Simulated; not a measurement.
# N2O6H6Ga2, r2SCAN: a self-consistent calculation at fixed positions

Program: an electronic-structure code (development build), plane waves with its own PAW datasets. The cell is a known structure type with other elements put in, then strained and with its atoms displaced. It was generated, and needn't be a real material.

## Input

Lengths are in Å, energies in eV and positions fractional. Keys for the starting density, mixing and convergence are left out.

```yaml
crystal:
  lattice:
    - [-5.130212, -0.014219, 0.019617]
    - [-0.014219, -5.21711, -0.015]
    - [-0.01066, 2.622142, 4.612756]
  atoms:
    - { symbol: "N", position: [0.791587, 0.345555, 0.201365] }
    - { symbol: "N", position: [0.218977, 0.830605, 0.17191] }
    - { symbol: O, position: [0.739925, 0.968561, 0.429902] }
    - { symbol: O, position: [0.29126, 0.440068, 0.405053] }
    - { symbol: O, position: [0.494811, 0.410859, 0.814895] }
    - { symbol: O, position: [0.509018, 0.921953, 0.825536] }
    - { symbol: H, position: [0.728468, 0.546821, 0.271581] }
    - { symbol: H, position: [0.261702, 0.724459, 0.268773] }
    - { symbol: H, position: [0.288578, 0.051733, 0.268518] }
    - { symbol: H, position: [0.720509, 0.204996, 0.259163] }
    - { symbol: Ga, position: [0.757412, 0.149857, 0.798398] }
    - { symbol: Ga, position: [0.249648, 0.656271, 0.810502] }
    - { symbol: H, position: [0.942, 0.35185, 0.213959] }
    - { symbol: H, position: [0.070711, 0.857193, 0.231402] }
    - { symbol: O, position: [0.017971, 0.382394, 0.762035] }
    - { symbol: O, position: [0.005673, 0.860696, 0.769964] }
kpoints:
  mp_grid: { grid: [4, 4, 4], shift: [0.0, 0.0, 0.0] }
magnetization:
  spin_polarized: false
scf:
  occupations: { method: fermi_dirac }
  lower_state_search: "off"
hamiltonian:
  pseudopotentials: { kind: paw }
  xc: r2scan
basis:
  ecutwfc: 500
```

## Result

- Free energy: -11837.1469 eV per cell, -739.8217 eV per atom (its zero depends on the PAW datasets)
- Energy extrapolated to zero smearing: -11836.8735 eV per cell
- Valence electrons: 78
- k-points at the start of the run: 36
- Spin: not polarised

Electrons near each atom are the smooth valence density's integral over a sphere (radii in Å: N 1.02, O 0.95, H 0.66, Ga 1.40). The spheres may overlap, only waves up to 11 Å⁻¹ are summed, and the values aren't ionic charges.

| Atom | Electrons |
|---|---|
| N 1 | 5.88 |
| N 2 | 6.00 |
| O 3 | 5.57 |
| O 4 | 5.44 |
| O 5 | 5.57 |
| O 6 | 5.58 |
| H 7 | 1.02 |
| H 8 | 1.09 |
| H 9 | 0.85 |
| H 10 | 0.98 |
| Ga 11 | 14.45 |
| Ga 12 | 15.12 |
| H 13 | 1.58 |
| H 14 | 1.49 |
| O 15 | 5.60 |
| O 16 | 5.64 |

Long-wave Fourier components of the smooth valence density, as its integral over the cell times exp(-iG·r), in electrons:

| h k l | d, Å | Re | Im |
|---|---|---|---|
| 1 0 0 | 5.130 | 1.71 | -0.62 |
| 0 0 1 | 4.605 | 6.84 | 22.9 |
| 0 1 -1 | 4.551 | 0.61 | 1.33 |
| 0 1 0 | 4.528 | 0.08 | -0.26 |
| 1 0 1 | 3.440 | -0.84 | -2.04 |
| 1 0 -1 | 3.414 | -0.80 | -1.61 |
| 1 1 0 | 3.409 | 20.3 | 16.1 |
| 1 1 -1 | 3.406 | 20.6 | -13.7 |
| 1 -1 1 | 3.403 | -21.5 | -14.2 |
| 1 -1 0 | 3.380 | -19.8 | 14.6 |
| 0 1 -2 | 2.653 | 1.54 | 1.50 |
| 0 1 1 | 2.639 | -0.84 | 2.39 |
| 0 2 -1 | 2.608 | -15.3 | -0.25 |
| 2 0 0 | 2.565 | -14.8 | 1.13 |

This state isn't known to be the ground state.
